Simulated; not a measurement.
# S2AgHo, a composed functional: a self-consistent calculation at fixed positions

Program: an electronic-structure code (development build), plane waves with its own PAW datasets. The cell is a known structure type with other elements put in, at an estimated volume. It was generated, and needn't be a real material.

## Input

Lengths are in Å, energies in eV and positions fractional. Keys for the starting density, mixing and convergence are left out.

```yaml
crystal:
  lattice:
    - [1.99906, 3.462471, 0.0]
    - [-1.99906, 3.462471, 0.0]
    - [0.0, 0.0, 6.53056]
  atoms:
    - { symbol: S, position: [0.3333, 0.3334, 0.776] }
    - { symbol: S, position: [0.6667, 0.6666, 0.2542] }
    - { symbol: Ag, position: [0.3333, 0.3334, 0.4126] }
    - { symbol: Ho, position: [0.0, 0.0, 0.0] }
kpoints:
  mp_grid: { grid: [5, 5, 3], shift: [0.0, 0.0, 0.5] }
magnetization:
  spin_polarized: false
scf:
  occupations: { method: gaussian, width: 0.0156 }
  lower_state_search: standard
hamiltonian:
  pseudopotentials: { kind: paw }
  xc: { exchange: r2scan, correlation: pbesol }
basis:
  ecutwfc: 500
```

## Result

- Free energy: -20774.5196 eV per cell, -5193.6299 eV per atom (its zero depends on the PAW datasets)
- Energy extrapolated to zero smearing: -20774.5167 eV per cell
- Valence electrons: 52
- k-points at the start of the run: 24
- Spin: not polarised

Electrons near each atom are the smooth valence density's integral over a sphere (radii in Å: S 1.32, Ag 1.40, Ho 1.40). The spheres may overlap, only waves up to 11 Å⁻¹ are summed, and the values aren't ionic charges.

| Atom | Electrons |
|---|---|
| S 1 | 5.48 |
| S 2 | 5.49 |
| Ag 3 | 18.14 |
| Ho 4 | 18.80 |

Long-wave Fourier components of the smooth valence density, as its integral over the cell times exp(-iG·r), in electrons:

| h k l | d, Å | Re | Im |
|---|---|---|---|
| 0 0 1 | 6.531 | 4.60 | -8.98 |
| 0 1 0 | 3.462 | 4.45 | -12.0 |
| 1 0 0 | 3.462 | 4.46 | -12.0 |
| 1 1 0 | 3.462 | 4.46 | 12.0 |
| 0 0 2 | 3.265 | 14.4 | 13.1 |
| 0 1 1 | 3.059 | 17.9 | 12.4 |
| 0 1 -1 | 3.059 | 20.0 | 5.64 |
| 1 0 1 | 3.059 | 17.8 | 12.4 |
| 1 0 -1 | 3.059 | 20.0 | 5.65 |
| 1 1 1 | 3.059 | 20.0 | -5.65 |
| 1 1 -1 | 3.059 | 17.8 | -12.4 |
| 0 1 2 | 2.376 | 18.9 | -9.07 |
| 0 1 -2 | 2.376 | 1.92 | 0.77 |
| 1 0 2 | 2.376 | 18.9 | -9.06 |

This state isn't known to be the ground state.
